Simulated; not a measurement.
# Sr2H2BrI, PBE with spin-orbit coupling: a self-consistent calculation at fixed positions

Program: an electronic-structure code (development build), plane waves with its own PAW datasets. The cell is a crystal's, with a point defect. It was generated, and needn't be a real material.

## Input

Lengths are in Å, energies in eV and positions fractional. Keys for the starting density, mixing and convergence are left out.

```yaml
crystal:
  lattice:
    - [4.505908, -0.062821, -0.026571]
    - [-0.062821, 4.506737, 0.027966]
    - [-0.045534, 0.047924, 7.606616]
  atoms:
    - { symbol: Sr, position: [0.992109, 0.480646, 0.148913] }
    - { symbol: Sr, position: [0.506243, 0.990458, 0.837929] }
    - { symbol: H, position: [0.03782, 0.022036, 0.986532] }
    - { symbol: H, position: [0.490446, 0.479026, 0.019709] }
    - { symbol: Br, position: [0.005099, 0.498068, 0.685131] }
    - { symbol: I, position: [0.499251, 0.042436, 0.286088] }
kpoints:
  mp_grid: { grid: [4, 4, 3], shift: [0.5, 0.5, 0.5] }
magnetization:
  noncollinear: true
  spin_orbit: true
scf:
  occupations: { method: gaussian, width: 0.0675 }
hamiltonian:
  pseudopotentials: { kind: paw_fr }
  xc: pbe
total_charge: 1
basis:
  ecutwfc: 420
```

## Result

- Free energy: -17432.7253 eV per cell, -2905.4542 eV per atom (its zero depends on the PAW datasets)
- Energy extrapolated to zero smearing: -17432.7205 eV per cell
- Valence electrons: 45
- k-points at the start of the run: 24
- Spin: spinor wavefunctions, with every site's spin moment under 0.01 μB

Electrons near each atom are the smooth valence density's integral over a sphere (radii in Å: Sr 1.40, H 0.66, Br 1.40, I 1.40). The spheres may overlap, only waves up to 11 Å⁻¹ are summed, and the values aren't ionic charges.

| Atom | Electrons |
|---|---|
| Sr 1 | 7.99 |
| Sr 2 | 7.92 |
| H 3 | 0.61 |
| H 4 | 0.60 |
| Br 5 | 5.95 |
| I 6 | 15.03 |

Long-wave Fourier components of the smooth valence density, as its integral over the cell times exp(-iG·r), in electrons:

| h k l | d, Å | Re | Im |
|---|---|---|---|
| 0 0 1 | 7.606 | 5.56 | -9.08 |
| 0 1 0 | 4.505 | 7.96 | -4.22 |
| 1 0 0 | 4.504 | -8.37 | 0.09 |
| 0 1 1 | 3.897 | -5.35 | -5.09 |
| 1 0 -1 | 3.896 | 1.36 | -6.01 |
| 1 0 1 | 3.856 | 1.60 | 6.17 |
| 0 1 -1 | 3.856 | 2.64 | 5.58 |
| 0 0 2 | 3.803 | -16.2 | 1.85 |
| 1 -1 0 | 3.231 | -21.9 | -2.00 |
| 1 1 0 | 3.142 | -21.2 | 1.69 |
| 1 -1 -1 | 2.992 | 2.45 | -5.76 |
| 1 -1 1 | 2.955 | -3.23 | 7.45 |
| 0 1 2 | 2.924 | -7.02 | 17.0 |
| 1 0 -2 | 2.923 | 7.67 | 14.0 |

This state isn't known to be the ground state.
